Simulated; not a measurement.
# Cu6Se4, r2SCAN: a self-consistent calculation at fixed positions

Program: an electronic-structure code (development build), plane waves with its own PAW datasets. The cell is strained, with displaced atoms. It was generated, and needn't be a real material.

## Input

Lengths are in Å, energies in eV and positions fractional. Keys for the starting density, mixing and convergence are left out.

```yaml
crystal:
  lattice:
    - [6.553896, -0.082853, -0.091266]
    - [-0.082853, 6.41004, -0.045809]
    - [-0.060963, -0.030599, 4.314094]
  atoms:
    - { symbol: Cu, position: [0.996558, 0.005347, 0.98454] }
    - { symbol: Cu, position: [0.487619, 0.500254, 0.002599] }
    - { symbol: Se, position: [0.273324, 0.231623, 0.240807] }
    - { symbol: Se, position: [0.222422, 0.723857, 0.755764] }
    - { symbol: Se, position: [0.734064, 0.773046, 0.261938] }
    - { symbol: Se, position: [0.772562, 0.265901, 0.758323] }
    - { symbol: Cu, position: [0.146797, 0.361383, 0.765194] }
    - { symbol: Cu, position: [0.338375, 0.861587, 0.256028] }
    - { symbol: Cu, position: [0.881831, 0.65933, 0.729072] }
    - { symbol: Cu, position: [0.657786, 0.149687, 0.239501] }
kpoints:
  mp_grid: { grid: [3, 3, 4], shift: [0.5, 0.5, 0.5] }
magnetization:
  spin_polarized: false
scf:
  occupations: { method: fermi_dirac }
  lower_state_search: "off"
hamiltonian:
  pseudopotentials: { kind: paw }
  xc: r2scan
basis:
  ecutwfc: 500
```

## Result

- Free energy: -61701.5549 eV per cell, -6170.1555 eV per atom (its zero depends on the PAW datasets)
- Energy extrapolated to zero smearing: -61701.4455 eV per cell
- Valence electrons: 178
- k-points at the start of the run: 18
- Spin: not polarised

Electrons near each atom are the smooth valence density's integral over a sphere (radii in Å: Cu 1.40, Se 1.40). The spheres may overlap, only waves up to 11 Å⁻¹ are summed, and the values aren't ionic charges.

| Atom | Electrons |
|---|---|
| Cu 1 | 18.58 |
| Cu 2 | 18.47 |
| Se 3 | 15.21 |
| Se 4 | 15.31 |
| Se 5 | 15.15 |
| Se 6 | 15.20 |
| Cu 7 | 18.72 |
| Cu 8 | 18.55 |
| Cu 9 | 18.75 |
| Cu 10 | 18.61 |

Long-wave Fourier components of the smooth valence density, as its integral over the cell times exp(-iG·r), in electrons:

| h k l | d, Å | Re | Im |
|---|---|---|---|
| 1 0 0 | 6.550 | 5.77 | -3.20 |
| 0 1 0 | 6.408 | 0.85 | -0.16 |
| 1 -1 0 | 4.641 | 5.83 | 0.73 |
| 1 1 0 | 4.522 | 10.4 | 8.18 |
| 0 0 1 | 4.312 | 33.7 | 1.17 |
| 1 0 -1 | 3.650 | -2.41 | -49.8 |
| 0 1 -1 | 3.603 | 1.83 | 35.7 |
| 1 0 1 | 3.556 | 0.92 | 42.4 |
| 0 1 1 | 3.554 | -1.61 | -48.3 |
| 2 0 0 | 3.275 | -29.6 | 3.57 |
| 0 2 0 | 3.204 | -29.7 | -0.14 |
| 1 -1 -1 | 3.174 | 30.0 | 12.7 |
| 1 1 -1 | 3.169 | 36.5 | -4.19 |
| 1 -1 1 | 3.144 | 26.0 | -2.41 |

This state isn't known to be the ground state.
